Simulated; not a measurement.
# Er6Hf2B8, PBE: a self-consistent calculation at fixed positions

Program: an electronic-structure code (development build), plane waves with its own PAW datasets. The cell is a slab in vacuum. It was generated, and needn't be a real material.

## Input

Lengths are in Å, energies in eV and positions fractional. Keys for the starting density, mixing and convergence are left out.

```yaml
crystal:
  lattice:
    - [8.503333, 0.0, 0.0]
    - [-4.2821, -7.381129, 0.0]
    - [0.0, 0.0, 11.571705]
  atoms:
    - { symbol: Er, position: [0.354313, 0.114434, 0.215948] }
    - { symbol: Er, position: [0.096177, 0.744179, 0.042867] }
    - { symbol: Er, position: [0.761418, 0.684768, 0.214228] }
    - { symbol: Er, position: [0.692468, 0.932393, 0.056222] }
    - { symbol: Er, position: [0.931105, 0.249645, 0.195196] }
    - { symbol: Er, position: [0.271153, 0.344953, 0.040225] }
    - { symbol: Hf, position: [0.667209, 0.330073, 0.038322] }
    - { symbol: Hf, position: [0.354811, 0.66878, 0.215037] }
    - { symbol: B, position: [0.993626, 0.015173, 0.13778] }
    - { symbol: B, position: [0.008033, 0.999379, 0.284045] }
    - { symbol: B, position: [0.422972, 0.384008, 0.216337] }
    - { symbol: B, position: [0.393069, 0.952787, 0.043606] }
    - { symbol: B, position: [0.965222, 0.574568, 0.213489] }
    - { symbol: B, position: [0.566788, 0.610029, 0.038082] }
    - { symbol: B, position: [0.611812, 0.034763, 0.212961] }
    - { symbol: B, position: [0.045225, 0.417527, 0.041095] }
kpoints:
  mp_grid: { grid: [3, 3, 1], shift: [0.5, 0.0, 0.0] }
magnetization:
  spin_polarized: false
scf:
  occupations: { method: fermi_dirac }
  lower_state_search: "off"
hamiltonian:
  pseudopotentials: { kind: paw }
  xc: pbe
basis:
  ecutwfc: 420
```

## Result

- Free energy: -105187.8680 eV per cell, -6574.2417 eV per atom (its zero depends on the PAW datasets)
- Energy extrapolated to zero smearing: -105186.4442 eV per cell
- Valence electrons: 208
- k-points at the start of the run: 5
- Spin: not polarised

Electrons near each atom are the smooth valence density's integral over a sphere (radii in Å: Er 1.40, Hf 1.40, B 1.15). The spheres may overlap, only waves up to 11 Å⁻¹ are summed, and the values aren't ionic charges.

| Atom | Electrons |
|---|---|
| Er 1 | 20.30 |
| Er 2 | 20.19 |
| Er 3 | 20.17 |
| Er 4 | 20.30 |
| Er 5 | 20.35 |
| Er 6 | 20.28 |
| Hf 7 | 23.66 |
| Hf 8 | 23.67 |
| B 9 | 2.83 |
| B 10 | 2.54 |
| B 11 | 2.69 |
| B 12 | 2.50 |
| B 13 | 2.47 |
| B 14 | 2.50 |
| B 15 | 2.54 |
| B 16 | 2.62 |

Long-wave Fourier components of the smooth valence density, as its integral over the cell times exp(-iG·r), in electrons:

| h k l | d, Å | Re | Im |
|---|---|---|---|
| 0 0 1 | 11.572 | 119 | -126 |
| 1 -1 0 | 7.381 | -2.09 | 4.28 |
| 0 1 0 | 7.381 | -7.99 | -3.53 |
| 1 0 0 | 7.355 | -10.7 | 1.59 |
| 1 -1 1 | 6.223 | 2.48 | -3.99 |
| 1 -1 -1 | 6.223 | -15.7 | 1.34 |
| 0 1 1 | 6.223 | -3.42 | -7.92 |
| 0 1 -1 | 6.223 | -11.8 | -10.4 |
| 1 0 1 | 6.207 | -7.59 | 12.6 |
| 1 0 -1 | 6.207 | -2.92 | -0.47 |
| 0 0 2 | 5.786 | -4.88 | -89.7 |
| 1 -1 2 | 4.554 | -0.35 | -8.76 |
| 1 -1 -2 | 4.554 | -16.3 | -15.5 |
| 0 1 2 | 4.554 | -8.11 | -12.5 |

This state isn't known to be the ground state.
